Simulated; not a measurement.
# Hf8Au4, r2SCAN: a self-consistent calculation at fixed positions

Program: an electronic-structure code (development build), plane waves with its own PAW datasets. The cell is strained, with displaced atoms. It was generated, and needn't be a real material.

## Input

Lengths are in Å, energies in eV and positions fractional. Keys for the starting density, mixing and convergence are left out.

```yaml
crystal:
  lattice:
    - [3.275049, 6.549527, 0.005717]
    - [6.555563, -0.002732, 0.006418]
    - [1.632444, 1.634788, -5.881405]
  atoms:
    - { symbol: Hf, position: [0.197466, 0.162338, 0.254635] }
    - { symbol: Hf, position: [0.180117, 0.562167, 0.300862] }
    - { symbol: Hf, position: [0.711147, 0.323871, 0.303937] }
    - { symbol: Hf, position: [0.698606, 0.813311, 0.309829] }
    - { symbol: Hf, position: [0.311604, 0.13308, 0.661566] }
    - { symbol: Hf, position: [0.4051, 0.642376, 0.646282] }
    - { symbol: Hf, position: [0.847465, 0.439301, 0.673259] }
    - { symbol: Hf, position: [0.895414, 0.866303, 0.599467] }
    - { symbol: Au, position: [0.059705, 0.929057, 0.026934] }
    - { symbol: Au, position: [0.031962, 0.510154, 0.032362] }
    - { symbol: Au, position: [0.516282, 0.261237, 0.982611] }
    - { symbol: Au, position: [0.513607, 0.76641, 0.012479] }
kpoints:
  mp_grid: { grid: [3, 3, 3], shift: [0.5, 0.0, 0.0] }
magnetization:
  spin_polarized: false
scf:
  occupations: { method: gaussian, width: 0.1508 }
  lower_state_search: "off"
hamiltonian:
  pseudopotentials: { kind: paw }
  xc: r2scan
basis:
  ecutwfc: 500
```

## Result

- Free energy: -178518.1907 eV per cell, -14876.5159 eV per atom (its zero depends on the PAW datasets)
- Energy extrapolated to zero smearing: -178518.1423 eV per cell
- Valence electrons: 284
- k-points at the start of the run: 14
- Spin: not polarised

Electrons near each atom are the smooth valence density's integral over a sphere (radii in Å: Hf 1.40, Au 1.40). The spheres may overlap, only waves up to 11 Å⁻¹ are summed, and the values aren't ionic charges.

| Atom | Electrons |
|---|---|
| Hf 1 | 24.29 |
| Hf 2 | 24.41 |
| Hf 3 | 23.85 |
| Hf 4 | 24.09 |
| Hf 5 | 23.87 |
| Hf 6 | 23.96 |
| Hf 7 | 23.99 |
| Hf 8 | 23.96 |
| Au 9 | 18.05 |
| Au 10 | 18.31 |
| Au 11 | 18.01 |
| Au 12 | 17.95 |

Long-wave Fourier components of the smooth valence density, as the integral over the cell of the density times exp(-iG·r), in electrons:

| h k l | d, Å | Re | Im |
|---|---|---|---|
| 1 0 0 | 6.312 | 6.85 | -6.19 |
| 0 0 1 | 5.884 | -14.1 | -22.0 |
| 0 1 0 | 5.821 | -16.6 | 7.45 |
| 1 1 0 | 5.494 | -19.0 | -6.48 |
| 1 0 1 | 5.026 | -3.71 | -25.6 |
| 1 1 1 | 4.971 | 18.0 | 11.6 |
| 0 1 1 | 4.417 | -4.54 | -4.71 |
| 0 1 -1 | 3.906 | 10.9 | -7.82 |
| 1 0 -1 | 3.824 | -5.87 | -3.62 |
| 1 -1 0 | 3.625 | 12.5 | -11.2 |
| 2 1 1 | 3.538 | 18.5 | -25.0 |
| 1 1 -1 | 3.459 | -13.3 | -10.6 |
| 2 1 0 | 3.392 | -11.1 | 32.7 |
| 1 -1 1 | 3.199 | 5.60 | -5.42 |

This state isn't known to be the ground state.
